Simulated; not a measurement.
# P2Co2Se6, PBE: a self-consistent calculation at fixed positions

Program: an electronic-structure code (development build), plane waves with its own PAW datasets. The cell is a known structure type with other elements put in, then strained and with its atoms displaced. It was generated, and needn't be a real material.

## Input

Lengths are in Å, energies in eV and positions fractional. Keys for the starting density, mixing and convergence are left out.

```yaml
crystal:
  lattice:
    - [6.213075, -0.050638, -0.046249]
    - [-3.150391, 5.393509, -0.006008]
    - [-3.169878, 1.779278, 6.522103]
  atoms:
    - { symbol: P, position: [0.533169, 0.423467, 0.66251] }
    - { symbol: Co, position: [0.81362, 0.168092, 0.495596] }
    - { symbol: Co, position: [0.182285, 0.84166, 0.498777] }
    - { symbol: Se, position: [0.610007, 0.076362, 0.76037] }
    - { symbol: Se, position: [0.934779, 0.737602, 0.759515] }
    - { symbol: Se, position: [0.233681, 0.430662, 0.759571] }
    - { symbol: P, position: [0.462093, 0.600011, 0.337914] }
    - { symbol: Se, position: [0.405405, 0.932101, 0.231531] }
    - { symbol: Se, position: [0.058568, 0.209826, 0.261316] }
    - { symbol: Se, position: [0.767734, 0.58739, 0.257127] }
kpoints:
  mp_grid: { grid: [4, 4, 3], shift: [0.0, 0.5, 0.5] }
magnetization:
  spin_polarized: false
scf:
  occupations: { method: methfessel_paxton, width: 0.0104 }
  lower_state_search: "off"
hamiltonian:
  pseudopotentials: { kind: paw }
  xc: pbe
basis:
  ecutwfc: 420
```

## Result

- Free energy: -44577.6768 eV per cell, -4457.7677 eV per atom (its zero depends on the PAW datasets)
- Energy extrapolated to zero smearing: -44577.6769 eV per cell
- Valence electrons: 140
- k-points at the start of the run: 24
- Spin: not polarised

Electrons near each atom are the smooth valence density's integral over a sphere (radii in Å: P 1.39, Co 1.39, Se 1.40). The spheres may overlap, only waves up to 11 Å⁻¹ are summed, and the values aren't ionic charges.

| Atom | Electrons |
|---|---|
| P 1 | 4.99 |
| Co 2 | 16.34 |
| Co 3 | 16.41 |
| Se 4 | 15.03 |
| Se 5 | 14.95 |
| Se 6 | 14.95 |
| P 7 | 5.14 |
| Se 8 | 15.18 |
| Se 9 | 14.88 |
| Se 10 | 15.00 |

Long-wave Fourier components of the smooth valence density, as its integral over the cell times exp(-iG·r), in electrons:

| h k l | d, Å | Re | Im |
|---|---|---|---|
| 0 0 1 | 6.508 | -33.0 | -0.48 |
| 1 -1 -1 | 5.229 | 14.3 | 4.36 |
| 0 1 0 | 5.190 | 12.8 | 1.07 |
| 1 0 0 | 5.126 | 12.0 | 1.66 |
| 1 0 -1 | 4.721 | -10.3 | -1.31 |
| 1 -1 0 | 4.720 | -16.6 | -0.99 |
| 0 1 1 | 4.681 | -10.4 | -4.24 |
| 1 -1 -2 | 3.639 | -9.28 | -2.99 |
| 0 1 -1 | 3.631 | -10.7 | 6.68 |
| 1 0 1 | 3.570 | -10.6 | -0.84 |
| 0 0 2 | 3.254 | -43.0 | 5.15 |
| 1 0 -2 | 3.180 | 8.41 | -5.62 |
| 1 -1 1 | 3.156 | 8.44 | -3.09 |
| 0 1 2 | 3.141 | 13.3 | -3.61 |

This state isn't known to be the ground state.
